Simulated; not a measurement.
# Rh2YSi2, r2SCANh: a self-consistent calculation at fixed positions

Program: an electronic-structure code (development build), plane waves with its own PAW datasets. The cell is strained, with displaced atoms. It was generated, and needn't be a real material.

## Input

Lengths are in Å, energies in eV and positions fractional. Keys for the starting density, mixing and convergence are left out.

```yaml
crystal:
  lattice:
    - [0.063523, 4.011473, -0.017396]
    - [4.046086, 0.063523, 0.041906]
    - [2.003242, 2.058902, -4.968056]
  atoms:
    - { symbol: Rh, position: [0.805585, 0.287585, 0.451225] }
    - { symbol: Rh, position: [0.21994, 0.702233, 0.506374] }
    - { symbol: "Y", position: [0.920394, 0.957486, 0.047296] }
    - { symbol: Si, position: [0.39542, 0.393109, 0.213661] }
    - { symbol: Si, position: [0.629765, 0.576764, 0.769876] }
kpoints:
  mp_grid: { grid: [3, 3, 3], shift: [0, 0, 0] }
magnetization:
  spin_polarized: false
scf:
  occupations: { method: fermi_dirac }
hamiltonian:
  pseudopotentials: { kind: paw }
  xc: r2scanh
basis:
  ecutwfc: 500
```

## Result

The hybrid ran on the mesh above. Its free energy and density were then corrected to a 5×5×4 mesh, by adding the change that an r2SCAN run showed between the two meshes.

- Free energy: -17971.2414 eV per cell, -3594.2483 eV per atom (its zero depends on the PAW datasets)
- Valence electrons: 53
- k-points at the start of the run: 14
- Spin: not polarised

Electrons near each atom are the smooth valence density's integral over a sphere (radii in Å: Rh 1.40, Y 1.40, Si 1.40). The spheres may overlap, only waves up to 11 Å⁻¹ are summed, and the values aren't ionic charges.

| Atom | Electrons |
|---|---|
| Rh 1 | 16.70 |
| Rh 2 | 16.65 |
| Y 3 | 8.94 |
| Si 4 | 4.22 |
| Si 5 | 3.93 |

Long-wave Fourier components of the smooth valence density, as its integral over the cell times exp(-iG·r), in electrons:

| h k l | d, Å | Re | Im |
|---|---|---|---|
| 0 0 1 | 4.979 | -19.3 | -6.08 |
| 0 1 0 | 3.774 | -3.42 | 1.24 |
| 1 0 1 | 3.732 | 1.17 | 1.31 |
| 0 1 1 | 3.720 | 6.44 | -0.15 |
| 1 0 0 | 3.708 | 9.76 | 2.82 |
| 1 1 1 | 2.893 | -13.0 | 0.73 |
| 1 -1 0 | 2.803 | -13.8 | 3.05 |
| 0 1 -1 | 2.592 | 12.1 | 1.49 |
| 1 0 2 | 2.569 | 3.34 | -0.65 |
| 1 0 -1 | 2.546 | -4.19 | 4.65 |
| 0 1 2 | 2.540 | 6.03 | -0.80 |
| 1 1 0 | 2.511 | 18.7 | 2.11 |
| 1 1 2 | 2.493 | 21.3 | 4.53 |
| 0 0 2 | 2.490 | 18.5 | 2.02 |

This state isn't known to be the ground state.
